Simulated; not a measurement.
# Cu4La4Mg2, r2SCAN: a self-consistent calculation at fixed positions

Program: an electronic-structure code (development build), plane waves with its own PAW datasets. The cell is a slab in vacuum. It was generated, and needn't be a real material.

## Input

Lengths are in Å, energies in eV and positions fractional. Keys for the starting density, mixing and convergence are left out.

```yaml
crystal:
  lattice:
    - [3.981444, 0.0, 0.0]
    - [0.029676, -8.018476, 0.0]
    - [0.0, 0.0, 15.17063]
  atoms:
    - { symbol: Cu, position: [0.032821, 0.618761, 0.170039], spin: 1.0 }
    - { symbol: Cu, position: [0.981176, 0.879127, 0.424384], spin: 1.0 }
    - { symbol: Cu, position: [0.970872, 0.360789, 0.288481], spin: 1.0 }
    - { symbol: Cu, position: [0.964669, 0.138997, 0.027606], spin: 1.0 }
    - { symbol: La, position: [0.519533, 0.839996, 0.05335] }
    - { symbol: La, position: [0.519812, 0.664895, 0.322208] }
    - { symbol: La, position: [0.514373, 0.156634, 0.384062] }
    - { symbol: La, position: [0.535495, 0.316284, 0.138093] }
    - { symbol: Mg, position: [0.019449, 0.005129, 0.234119] }
    - { symbol: Mg, position: [0.018138, 0.462088, 0.477385] }
kpoints:
  mp_grid: { grid: [5, 3, 1], shift: [0.0, 0.5, 0.0] }
magnetization:
  spin_polarized: true
scf:
  occupations: { method: fermi_dirac }
hamiltonian:
  pseudopotentials: { kind: paw }
  xc: r2scan
basis:
  ecutwfc: 500
```

## Result

- Free energy: -55433.5672 eV per cell, -5543.3567 eV per atom (its zero depends on the PAW datasets)
- Energy extrapolated to zero smearing: -55433.3855 eV per cell
- Valence electrons: 140
- k-points at the start of the run: 8
- Spin: collinear
- Total spin moment of the cell: about 0.7 μB

Electrons near each atom are the smooth valence density's integral over a sphere (radii in Å: Cu 1.40, La 1.40, Mg 1.40). The spheres may overlap, only waves up to 11 Å⁻¹ are summed, and the values aren't ionic charges. The spin moments are the program's own, from other spheres that don't overlap.

| Atom | Electrons | Spin moment, μB |
|---|---|---|
| Cu 1 | 18.38 | 0.01 |
| Cu 2 | 18.30 | 0.01 |
| Cu 3 | 18.52 | 0.00 |
| Cu 4 | 18.31 | 0.02 |
| La 5 | 8.13 | 0.08 |
| La 6 | 8.18 | 0.01 |
| La 7 | 8.22 | 0.04 |
| La 8 | 8.21 | 0.01 |
| Mg 9 | 8.88 | 0.01 |
| Mg 10 | 8.74 | 0.02 |

Long-wave Fourier components of the smooth valence density, as its integral over the cell times exp(-iG·r), in electrons:

| h k l | d, Å | Re | Im |
|---|---|---|---|
| 0 0 1 | 15.171 | 1.85 | -85.6 |
| 0 1 0 | 8.018 | 1.79 | -6.05 |
| 0 0 2 | 7.585 | 2.44 | 3.98 |
| 0 1 1 | 7.089 | 4.61 | -0.56 |
| 0 1 -1 | 7.089 | 8.11 | -18.5 |
| 0 1 2 | 5.510 | 25.5 | 9.19 |
| 0 1 -2 | 5.510 | 23.7 | -9.86 |
| 0 0 3 | 5.057 | 5.33 | -21.4 |
| 0 1 3 | 4.277 | 29.7 | -40.4 |
| 0 1 -3 | 4.277 | 10.8 | -0.72 |
| 0 2 0 | 4.009 | -0.14 | 2.16 |
| 1 0 0 | 3.981 | 56.5 | 6.58 |
| 0 2 1 | 3.876 | -7.16 | -30.9 |
| 0 2 -1 | 3.876 | -12.9 | -32.0 |

This state isn't known to be the ground state.
